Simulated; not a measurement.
# W2O4, r2SCAN +U: a self-consistent calculation at fixed positions

Program: an electronic-structure code (development build), plane waves with its own PAW datasets. The cell is a known structure type with other elements put in, at an estimated volume. It was generated, and needn't be a real material.

## Input

Lengths are in Å, energies in eV and positions fractional. Keys for the starting density, mixing and convergence are left out.

```yaml
crystal:
  lattice:
    - [4.72800285, 0.0, 0.0]
    - [0.0, 4.72800285, 0.0]
    - [0.0, 0.0, 3.1079606]
  atoms:
    - { symbol: W, position: [0.0, 0.0, 0.0], spin: 2.0 }
    - { symbol: W, position: [0.5, 0.5, 0.5], spin: -2.0 }
    - { symbol: O, position: [0.304, 0.304, 0.0] }
    - { symbol: O, position: [0.696, 0.696, 0.0] }
    - { symbol: O, position: [0.804, 0.196, 0.5] }
    - { symbol: O, position: [0.196, 0.804, 0.5] }
kpoints:
  mp_grid: { grid: [4, 4, 6], shift: [0.0, 0.0, 0.0] }
magnetization:
  spin_polarized: true
scf:
  occupations: { method: gaussian, width: 0.0167 }
hamiltonian:
  pseudopotentials: { kind: paw }
  xc: r2scan
  hubbard:
    projectors: all-electron-ortho-atomic
    sites: [{ species: W, l: d, u_eff: 1.38 }]
basis:
  ecutwfc: 500
```

## Result

- Free energy: -23067.1935 eV per cell, -3844.5323 eV per atom (its zero depends on the PAW datasets)
- Energy extrapolated to zero smearing: -23067.1933 eV per cell
- Valence electrons: 52
- k-points at the start of the run: 52 (the crystal's symmetry wasn't imposed)
- Spin: collinear
- Total spin moment of the cell: about -4.0 μB

Electrons near each atom are the smooth valence density's integral over a sphere (radii in Å: W 1.40, O 0.95). The spheres may overlap, only waves up to 11 Å⁻¹ are summed, and the values aren't ionic charges. The spin moments are the program's own, from other spheres that don't overlap.

| Atom | Electrons | Spin moment, μB |
|---|---|---|
| W 1 | 12.79 | -1.04 |
| W 2 | 12.79 | -1.04 |
| O 3 | 5.85 | -0.01 |
| O 4 | 5.85 | -0.01 |
| O 5 | 5.85 | -0.01 |
| O 6 | 5.85 | -0.01 |

Long-wave Fourier components of the smooth valence density, as its integral over the cell times exp(-iG·r), in electrons:

| h k l | d, Å | Re | Im |
|---|---|---|---|
| 1 1 0 | 3.343 | 18.2 | 0.00 |
| 1 -1 0 | 3.343 | 18.2 | 0.00 |
| 0 1 1 | 2.597 | 6.76 | 0.00 |
| 0 1 -1 | 2.597 | 6.76 | 0.00 |
| 1 0 1 | 2.597 | 6.76 | 0.00 |
| 1 0 -1 | 2.597 | 6.76 | 0.00 |
| 0 2 0 | 2.364 | -0.78 | 0.00 |
| 2 0 0 | 2.364 | -0.78 | 0.00 |
| 1 1 1 | 2.276 | -12.7 | 0.00 |
| 1 1 -1 | 2.276 | -12.7 | 0.00 |
| 1 -1 1 | 2.276 | 12.7 | 0.00 |
| 1 -1 -1 | 2.276 | 12.7 | 0.00 |
| 1 2 0 | 2.114 | 7.83 | 0.00 |
| 1 -2 0 | 2.114 | -7.83 | 0.00 |

This state isn't known to be the ground state.
